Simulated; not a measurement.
# Er4I5, PBE: a self-consistent calculation at fixed positions

Program: an electronic-structure code (development build), plane waves with its own PAW datasets. The cell matches entry 1529631 of the Crystallography Open Database, at 0.963 times its volume per atom.

## Input

Lengths are in Å, energies in eV and positions fractional. Keys for the starting density, mixing and convergence are left out.

```yaml
crystal:
  lattice:
    - [9.14559879, 1.98259161, 0.0]
    - [9.14559879, -1.98259161, 0.0]
    - [1.89344165, 0.0, -8.15590289]
  atoms:
    - { symbol: Er, position: [0.6388, 0.6388, 0.9288], spin: 3.0 }
    - { symbol: Er, position: [0.3612, 0.3612, 0.0712], spin: -3.0 }
    - { symbol: Er, position: [0.0001, 0.0001, 0.1979], spin: 3.0 }
    - { symbol: Er, position: [0.9999, 0.9999, 0.8021], spin: -3.0 }
    - { symbol: I, position: [0.5, 0.5, 0.5] }
    - { symbol: I, position: [0.1722, 0.1722, 0.1755] }
    - { symbol: I, position: [0.8278, 0.8278, 0.8245] }
    - { symbol: I, position: [0.1678, 0.1678, 0.6553] }
    - { symbol: I, position: [0.8322, 0.8322, 0.3447] }
kpoints:
  mp_grid: { grid: [5, 5, 3], shift: [0.5, 0.5, 0.0] }
magnetization:
  spin_polarized: true
scf:
  occupations: { method: fermi_dirac }
hamiltonian:
  pseudopotentials: { kind: paw }
  xc: pbe
basis:
  ecutwfc: 420
```

## Result

- Free energy: -85922.7694 eV per cell, -9546.9744 eV per atom (its zero depends on the PAW datasets)
- Energy extrapolated to zero smearing: -85922.4408 eV per cell
- Valence electrons: 173
- k-points at the start of the run: 24
- Spin: collinear
- Total spin moment of the cell: about -0.1 μB

Electrons near each atom are the smooth valence density's integral over a sphere (radii in Å: Er 1.40, I 1.40). The spheres may overlap, only waves up to 11 Å⁻¹ are summed, and the values aren't ionic charges. The spin moments are the program's own, from other spheres that don't overlap.

| Atom | Electrons | Spin moment, μB |
|---|---|---|
| Er 1 | 20.01 | 2.31 |
| Er 2 | 20.01 | -2.33 |
| Er 3 | 19.95 | 2.42 |
| Er 4 | 19.95 | -2.44 |
| I 5 | 15.16 | 0.00 |
| I 6 | 15.19 | -0.01 |
| I 7 | 15.19 | 0.01 |
| I 8 | 15.19 | -0.01 |
| I 9 | 15.19 | 0.01 |

Long-wave Fourier components of the smooth valence density, as its integral over the cell times exp(-iG·r), in electrons:

| h k l | d, Å | Re | Im |
|---|---|---|---|
| 1 1 0 | 8.909 | 16.2 | 0.00 |
| 0 0 1 | 8.156 | 31.0 | 0.00 |
| 1 1 1 | 6.835 | 8.70 | 0.01 |
| 1 1 -1 | 5.435 | -22.0 | 0.01 |
| 2 2 0 | 4.454 | -7.14 | 0.00 |
| 2 2 1 | 4.344 | -31.4 | 0.00 |
| 0 0 2 | 4.078 | -17.0 | -0.01 |
| 1 1 2 | 4.073 | -15.3 | 0.00 |
| 0 1 0 | 3.870 | 23.2 | 0.01 |
| 1 0 0 | 3.870 | 23.2 | 0.01 |
| 2 2 -1 | 3.583 | -23.7 | 0.01 |
| 0 1 1 | 3.565 | -10.3 | 0.01 |
| 1 0 1 | 3.565 | -10.3 | 0.01 |
| 0 1 -1 | 3.432 | 13.6 | 0.00 |

A later search on this cell and these settings reached a state 2.7 meV per atom lower, so the state above isn't the ground state. An open f shell has many self-consistent states, and a run often ends in a higher one.
